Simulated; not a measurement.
# Cu2O4Ga2, r2SCAN +U: a self-consistent calculation at fixed positions

Program: an electronic-structure code (development build), plane waves with its own PAW datasets. The cell matches entry 1531589 of the Crystallography Open Database, at 0.983 times its volume per atom.

## Input

Lengths are in Å, energies in eV and positions fractional. Keys for the starting density, mixing and convergence are left out.

```yaml
crystal:
  lattice:
    - [2.99364271, 0.0, 0.0]
    - [-1.49682136, 2.59256816, 0.0]
    - [0.0, 0.0, 11.3749475]
  atoms:
    - { symbol: Cu, position: [0.3333, 0.6667, 0.25] }
    - { symbol: Cu, position: [0.6666, 0.3333, 0.75] }
    - { symbol: O, position: [0.3333, 0.6667, 0.0882] }
    - { symbol: O, position: [0.6666, 0.3333, 0.5882] }
    - { symbol: O, position: [0.3333, 0.6667, 0.4118] }
    - { symbol: O, position: [0.6667, 0.3334, 0.9118] }
    - { symbol: Ga, position: [0.0, 0.0, 0.0] }
    - { symbol: Ga, position: [0.0, 0.0, 0.5] }
kpoints:
  mp_grid: { grid: [7, 7, 2], shift: [0.0, 0.0, 0.0] }
magnetization:
  spin_polarized: true
scf:
  occupations: { method: cold, width: 0.1308 }
hamiltonian:
  pseudopotentials: { kind: paw }
  xc: r2scan
  hubbard:
    projectors: all-electron-ortho-atomic
    sites: [{ species: Cu, l: d, u: 4.89, j: 0.43 }]
basis:
  ecutwfc: 500
```

## Result

- Free energy: -23117.8545 eV per cell, -2889.7318 eV per atom (its zero depends on the PAW datasets)
- Energy extrapolated to zero smearing: -23117.8545 eV per cell
- Valence electrons: 88
- k-points at the start of the run: 50
- Spin: collinear, with every site's spin moment under 0.01 μB

Electrons near each atom are the smooth valence density's integral over a sphere (radii in Å: Cu 1.40, O 0.95, Ga 1.40). The spheres may overlap, only waves up to 11 Å⁻¹ are summed, and the values aren't ionic charges.

| Atom | Electrons |
|---|---|
| Cu 1 | 18.97 |
| Cu 2 | 18.97 |
| O 3 | 5.79 |
| O 4 | 5.79 |
| O 5 | 5.79 |
| O 6 | 5.79 |
| Ga 7 | 12.78 |
| Ga 8 | 12.78 |

Long-wave Fourier components of the smooth valence density, as the integral over the cell of the density times exp(-iG·r), in electrons:

| h k l | d, Å | Re | Im |
|---|---|---|---|
| 0 0 2 | 5.688 | -2.22 | 0.00 |
| 0 0 4 | 2.844 | 35.6 | 0.00 |
| 1 -1 0 | 2.593 | -5.07 | -0.01 |
| 1 0 0 | 2.593 | -5.07 | -0.01 |
| 0 1 0 | 2.593 | -5.06 | 0.00 |
| 1 -1 1 | 2.528 | 30.4 | 0.01 |
| 1 -1 -1 | 2.528 | -30.4 | -0.01 |
| 1 0 1 | 2.528 | -30.4 | -0.01 |
| 1 0 -1 | 2.528 | 30.4 | 0.01 |
| 0 1 1 | 2.528 | 30.4 | 0.00 |
| 0 1 -1 | 2.528 | -30.4 | 0.00 |
| 1 -1 2 | 2.359 | 25.2 | 0.00 |
| 1 -1 -2 | 2.359 | 25.2 | 0.00 |
| 1 0 2 | 2.359 | 25.2 | 0.01 |

This state isn't known to be the ground state.
